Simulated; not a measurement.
# Ru2BiSn7Mg2, a composed functional: a self-consistent calculation at fixed positions

Program: an electronic-structure code (development build), plane waves with its own PAW datasets. The cell is a crystal's, with a point defect. It was generated, and needn't be a real material.

## Input

Lengths are in Å, energies in eV and positions fractional. Keys for the starting density, mixing and convergence are left out.

```yaml
crystal:
  lattice:
    - [-0.015844, 6.805322, -0.108572]
    - [6.703225, -0.015844, 0.070962]
    - [3.284892, 3.484701, -5.650274]
  atoms:
    - { symbol: Ru, position: [0.282606, 0.261817, 0.474517] }
    - { symbol: Ru, position: [0.734575, 0.778499, 0.479848] }
    - { symbol: Bi, position: [0.7023, 0.518391, 0.26642] }
    - { symbol: Sn, position: [0.518208, 0.024565, 0.284434] }
    - { symbol: Sn, position: [0.016053, 0.215768, 0.289873] }
    - { symbol: Sn, position: [0.21447, 0.686377, 0.299162] }
    - { symbol: Sn, position: [0.772621, 0.298281, 0.735378] }
    - { symbol: Sn, position: [0.989083, 0.779185, 0.722203] }
    - { symbol: Sn, position: [0.481884, 0.97563, 0.745025] }
    - { symbol: Sn, position: [0.309854, 0.456315, 0.711175] }
    - { symbol: Mg, position: [0.996854, 0.017479, 0.991266] }
    - { symbol: Mg, position: [0.530271, 0.497794, 0.969625] }
kpoints:
  mp_grid: { grid: [3, 3, 3], shift: [0.0, 0.5, 0.5] }
magnetization:
  spin_polarized: false
scf:
  occupations: { method: gaussian, width: 0.0396 }
  lower_state_search: "off"
hamiltonian:
  pseudopotentials: { kind: paw }
  xc: { exchange: r2scan, correlation: pbe }
basis:
  ecutwfc: 500
```

## Result

- Free energy: -70310.0652 eV per cell, -5859.1721 eV per atom (its zero depends on the PAW datasets)
- Energy extrapolated to zero smearing: -70310.0616 eV per cell
- Valence electrons: 165
- k-points at the start of the run: 14
- Spin: not polarised

Electrons near each atom are the smooth valence density's integral over a sphere (radii in Å: Ru 1.40, Bi 1.40, Sn 1.40, Mg 1.40). The spheres may overlap, only waves up to 11 Å⁻¹ are summed, and the values aren't ionic charges.

| Atom | Electrons |
|---|---|
| Ru 1 | 15.32 |
| Ru 2 | 15.19 |
| Bi 3 | 13.03 |
| Sn 4 | 12.39 |
| Sn 5 | 12.25 |
| Sn 6 | 12.27 |
| Sn 7 | 12.33 |
| Sn 8 | 12.26 |
| Sn 9 | 12.29 |
| Sn 10 | 12.36 |
| Mg 11 | 9.01 |
| Mg 12 | 9.13 |

Long-wave Fourier components of the smooth valence density, as its integral over the cell times exp(-iG·r), in electrons:

| h k l | d, Å | Re | Im |
|---|---|---|---|
| 1 0 1 | 5.906 | 2.58 | 3.31 |
| 0 1 0 | 5.812 | -2.29 | -3.37 |
| 1 0 0 | 5.742 | -7.64 | 2.65 |
| 0 1 1 | 5.707 | 0.01 | -0.89 |
| 0 0 1 | 5.628 | -26.4 | -1.60 |
| 1 -1 0 | 4.784 | 15.8 | -0.41 |
| 1 1 1 | 4.764 | 14.4 | -3.70 |
| 1 -1 1 | 3.714 | 0.56 | -4.86 |
| 1 1 2 | 3.650 | -0.24 | -1.08 |
| 1 1 0 | 3.623 | -4.20 | 3.56 |
| 1 -1 -1 | 3.580 | -8.24 | -3.26 |
| 2 0 1 | 3.401 | 11.1 | 1.12 |
| 0 2 1 | 3.351 | 7.24 | -3.23 |
| 1 0 2 | 3.331 | 2.11 | -3.30 |

This state isn't known to be the ground state.
